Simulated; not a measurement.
# Mo2Pb4, r2SCAN: a self-consistent calculation at fixed positions

Program: an electronic-structure code (development build), plane waves with its own PAW datasets. The cell is a known structure type with other elements put in, at an estimated volume. It was generated, and needn't be a real material.

## Input

Lengths are in Å, energies in eV and positions fractional. Keys for the starting density, mixing and convergence are left out.

```yaml
crystal:
  lattice:
    - [0.0, 5.686154, 0.0]
    - [7.01259, -2.843077, 0.0]
    - [3.036316, 0.0, -6.481835]
  atoms:
    - { symbol: Mo, position: [0.818, 0.636, 0.631] }
    - { symbol: Mo, position: [0.182, 0.364, 0.369] }
    - { symbol: Pb, position: [0.145, 0.29, 0.895] }
    - { symbol: Pb, position: [0.855, 0.71, 0.105] }
    - { symbol: Pb, position: [0.524, 0.048, 0.743] }
    - { symbol: Pb, position: [0.476, 0.952, 0.257] }
kpoints:
  mp_grid: { grid: [4, 3, 3], shift: [0.0, 0.5, 0.0] }
magnetization:
  spin_polarized: false
scf:
  occupations: { method: fermi_dirac, width: 0.0117 }
  lower_state_search: "off"
hamiltonian:
  pseudopotentials: { kind: paw }
  xc: r2scan
basis:
  ecutwfc: 500
```

## Result

- Free energy: -57604.3457 eV per cell, -9600.7243 eV per atom (its zero depends on the PAW datasets)
- Energy extrapolated to zero smearing: -57604.3421 eV per cell
- Valence electrons: 84
- k-points at the start of the run: 19
- Spin: not polarised

Electrons near each atom are the smooth valence density's integral over a sphere (radii in Å: Mo 1.40, Pb 1.40). The spheres may overlap, only waves up to 11 Å⁻¹ are summed, and the values aren't ionic charges.

| Atom | Electrons |
|---|---|
| Mo 1 | 11.97 |
| Mo 2 | 11.97 |
| Pb 3 | 11.84 |
| Pb 4 | 11.84 |
| Pb 5 | 11.82 |
| Pb 6 | 11.82 |

Long-wave Fourier components of the smooth valence density, as its integral over the cell times exp(-iG·r), in electrons:

| h k l | d, Å | Re | Im |
|---|---|---|---|
| 0 0 1 | 6.482 | 1.35 | 0.00 |
| 0 1 0 | 6.350 | 0.92 | 0.00 |
| 0 1 1 | 5.978 | 12.7 | 0.00 |
| 1 0 0 | 5.190 | 1.02 | 0.00 |
| 1 -1 0 | 5.190 | 1.02 | 0.00 |
| 1 0 1 | 4.444 | -2.04 | 0.00 |
| 1 -1 -1 | 4.444 | -2.03 | 0.00 |
| 0 1 -1 | 3.801 | -2.15 | 0.00 |
| 1 0 -1 | 3.747 | 10.6 | 0.00 |
| 1 -1 1 | 3.747 | 10.6 | 0.00 |
| 0 1 2 | 3.563 | 12.3 | 0.00 |
| 1 -2 -1 | 3.544 | -0.02 | 0.00 |
| 0 2 1 | 3.497 | 6.34 | 0.00 |
| 1 1 0 | 3.396 | -46.8 | 0.00 |

This state isn't known to be the ground state.
